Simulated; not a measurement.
# SmSn3, PBE: a self-consistent calculation at fixed positions

Program: an electronic-structure code (development build), plane waves with its own PAW datasets. The cell is strained, with displaced atoms. It was generated, and needn't be a real material.

## Input

Lengths are in Å, energies in eV and positions fractional. Keys for the starting density, mixing and convergence are left out.

```yaml
crystal:
  lattice:
    - [4.71705, 0.003428, 0.02643]
    - [0.003428, 4.737354, -0.059688]
    - [0.02643, -0.059688, 4.707957]
  atoms:
    - { symbol: Sm, position: [0.01433, 0.936184, 0.036307] }
    - { symbol: Sn, position: [0.993024, 0.475972, 0.540071] }
    - { symbol: Sn, position: [0.522592, 0.062452, 0.465214] }
    - { symbol: Sn, position: [0.507373, 0.549785, 0.968207] }
kpoints:
  mp_grid: { grid: [4, 4, 4], shift: [0.5, 0.0, 0.0] }
magnetization:
  spin_polarized: true
scf:
  occupations: { method: gaussian, width: 0.1004 }
hamiltonian:
  pseudopotentials: { kind: paw }
  xc: pbe
basis:
  ecutwfc: 420
```

## Result

- Free energy: -26318.5277 eV per cell, -6579.6319 eV per atom (its zero depends on the PAW datasets)
- Energy extrapolated to zero smearing: -26318.5086 eV per cell
- Valence electrons: 58
- k-points at the start of the run: 32
- Spin: collinear
- Total spin moment of the cell: about 6.0 μB

Electrons near each atom are the smooth valence density's integral over a sphere (radii in Å: Sm 1.40, Sn 1.40). The spheres may overlap, only waves up to 11 Å⁻¹ are summed, and the values aren't ionic charges. The spin moments are the program's own, from other spheres that don't overlap.

| Atom | Electrons | Spin moment, μB |
|---|---|---|
| Sm 1 | 13.86 | 5.61 |
| Sn 2 | 12.26 | 0.01 |
| Sn 3 | 12.25 | 0.01 |
| Sn 4 | 12.27 | 0.02 |

Long-wave Fourier components of the smooth valence density, as its integral over the cell times exp(-iG·r), in electrons:

| h k l | d, Å | Re | Im |
|---|---|---|---|
| 0 1 0 | 4.736 | 0.02 | 2.32 |
| 1 0 0 | 4.717 | 1.23 | 1.43 |
| 0 0 1 | 4.707 | 1.23 | -0.24 |
| 0 1 -1 | 3.381 | 0.90 | 18.8 |
| 1 0 1 | 3.351 | 0.48 | -1.86 |
| 1 1 0 | 3.345 | 1.05 | 2.66 |
| 1 -1 0 | 3.339 | -0.46 | -3.46 |
| 1 0 -1 | 3.313 | 0.65 | -2.22 |
| 0 1 1 | 3.297 | 0.64 | 3.28 |
| 1 -1 1 | 2.757 | 26.5 | -1.15 |
| 1 1 -1 | 2.739 | 25.3 | -1.75 |
| 1 1 1 | 2.714 | 29.6 | -3.24 |
| 1 -1 -1 | 2.691 | 29.4 | -0.24 |
| 0 2 0 | 2.368 | 20.5 | -1.63 |

This state isn't known to be the ground state. An open f shell has many self-consistent states, and a run often ends in a higher one.
